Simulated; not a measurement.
# BrBi2SrO4, r2SCAN: a self-consistent calculation at fixed positions

Program: an electronic-structure code (development build), plane waves with its own PAW datasets. The cell is a known structure type with other elements put in, then strained and with its atoms displaced. It was generated, and needn't be a real material.

## Input

Lengths are in Å, energies in eV and positions fractional. Keys for the starting density, mixing and convergence are left out.

```yaml
crystal:
  lattice:
    - [3.938949, 0.010943, 0.001198]
    - [0.010943, 3.906531, 0.029663]
    - [0.00282, 0.069792, 9.242572]
  atoms:
    - { symbol: Br, position: [0.99147, 0.043908, 0.477229] }
    - { symbol: Bi, position: [0.481479, 0.518441, 0.714135] }
    - { symbol: Bi, position: [0.524676, 0.535623, 0.277804] }
    - { symbol: Sr, position: [0.033346, 0.022473, 0.003433] }
    - { symbol: O, position: [0.486296, 0.046023, 0.827446] }
    - { symbol: O, position: [0.995698, 0.532201, 0.834508] }
    - { symbol: O, position: [0.519822, 0.044625, 0.163688] }
    - { symbol: O, position: [0.01046, 0.44358, 0.156791] }
kpoints:
  mp_grid: { grid: [5, 5, 2], shift: [0.5, 0.5, 0.0] }
magnetization:
  spin_polarized: false
scf:
  occupations: { method: fermi_dirac }
  lower_state_search: "off"
hamiltonian:
  pseudopotentials: { kind: paw }
  xc: r2scan
basis:
  ecutwfc: 500
```

## Result

- Free energy: -33446.0570 eV per cell, -4180.7571 eV per atom (its zero depends on the PAW datasets)
- Energy extrapolated to zero smearing: -33445.9597 eV per cell
- Valence electrons: 71
- k-points at the start of the run: 26
- Spin: not polarised

Electrons near each atom are the smooth valence density's integral over a sphere (radii in Å: Br 1.40, Bi 1.40, Sr 1.40, O 0.95). The spheres may overlap, only waves up to 11 Å⁻¹ are summed, and the values aren't ionic charges.

| Atom | Electrons |
|---|---|
| Br 1 | 6.10 |
| Bi 2 | 12.72 |
| Bi 3 | 12.67 |
| Sr 4 | 8.27 |
| O 5 | 5.67 |
| O 6 | 5.63 |
| O 7 | 5.67 |
| O 8 | 5.65 |

Long-wave Fourier components of the smooth valence density, as its integral over the cell times exp(-iG·r), in electrons:

| h k l | d, Å | Re | Im |
|---|---|---|---|
| 0 0 1 | 9.242 | 9.23 | -0.91 |
| 0 0 2 | 4.621 | -18.8 | -0.51 |
| 1 0 0 | 3.939 | -9.09 | -0.67 |
| 0 1 0 | 3.906 | -9.03 | -2.35 |
| 1 0 1 | 3.624 | 8.98 | -2.02 |
| 1 0 -1 | 3.623 | 3.06 | -0.78 |
| 0 1 1 | 3.618 | 3.99 | -3.14 |
| 0 1 -1 | 3.579 | 6.84 | -1.33 |
| 0 0 3 | 3.081 | -7.02 | -2.38 |
| 0 1 2 | 3.006 | 18.5 | -1.23 |
| 1 0 2 | 2.998 | 21.8 | 0.28 |
| 1 0 -2 | 2.997 | 22.7 | -2.52 |
| 0 1 -2 | 2.961 | 22.7 | -3.46 |
| 1 1 0 | 2.781 | 3.81 | -2.60 |

This state isn't known to be the ground state.
